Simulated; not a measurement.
# HgS4Cd, PBE: a self-consistent calculation at fixed positions

Program: an electronic-structure code (development build), plane waves with its own PAW datasets. The cell is strained, with displaced atoms. It was generated, and needn't be a real material.

## Input

Lengths are in Å, energies in eV and positions fractional. Keys for the starting density, mixing and convergence are left out.

```yaml
crystal:
  lattice:
    - [-0.072103, 0.021556, 4.374143]
    - [5.705684, -5.776476, 2.062914]
    - [5.811604, 5.810294, -2.254077]
  atoms:
    - { symbol: Hg, position: [0.999646, 0.026247, 0.992466] }
    - { symbol: S, position: [0.400965, 0.03223, 0.26802] }
    - { symbol: S, position: [0.526701, 0.302908, 0.000829] }
    - { symbol: S, position: [0.161141, 0.985968, 0.701701] }
    - { symbol: S, position: [0.899795, 0.712141, 0.022155] }
    - { symbol: Cd, position: [0.788759, 0.486877, 0.485256] }
kpoints:
  mp_grid: { grid: [5, 3, 3], shift: [0.5, 0.0, 0.5] }
magnetization:
  spin_polarized: false
scf:
  occupations: { method: fermi_dirac }
  lower_state_search: "off"
hamiltonian:
  pseudopotentials: { kind: paw }
  xc: pbe
basis:
  ecutwfc: 420
```

## Result

- Free energy: -25667.2386 eV per cell, -4277.8731 eV per atom (its zero depends on the PAW datasets)
- Energy extrapolated to zero smearing: -25666.9279 eV per cell
- Valence electrons: 64
- k-points at the start of the run: 23
- Spin: not polarised

Electrons near each atom are the smooth valence density's integral over a sphere (radii in Å: Hg 1.40, S 1.32, Cd 1.40). The spheres may overlap, only waves up to 11 Å⁻¹ are summed, and the values aren't ionic charges.

| Atom | Electrons |
|---|---|
| Hg 1 | 18.41 |
| S 2 | 4.86 |
| S 3 | 4.80 |
| S 4 | 4.81 |
| S 5 | 4.78 |
| Cd 6 | 18.46 |

Long-wave Fourier components of the smooth valence density, as its integral over the cell times exp(-iG·r), in electrons:

| h k l | d, Å | Re | Im |
|---|---|---|---|
| 0 0 1 | 8.199 | 8.46 | -1.83 |
| 0 1 0 | 8.149 | 7.31 | -5.03 |
| 0 1 -1 | 5.804 | 30.5 | -3.82 |
| 0 1 1 | 5.756 | 29.0 | 1.19 |
| 1 0 -1 | 4.133 | 7.83 | -16.2 |
| 1 0 0 | 4.105 | 17.3 | 12.8 |
| 0 0 2 | 4.099 | 31.1 | 1.94 |
| 1 1 -1 | 4.078 | 15.8 | 12.9 |
| 0 2 0 | 4.075 | 30.6 | -2.55 |
| 1 1 0 | 4.043 | 10.2 | -16.8 |
| 0 1 -2 | 3.674 | -10.2 | -0.81 |
| 0 2 -1 | 3.661 | -6.60 | -6.33 |
| 0 1 2 | 3.650 | -6.86 | -5.56 |
| 0 2 1 | 3.637 | -9.72 | -6.77 |

This state isn't known to be the ground state.
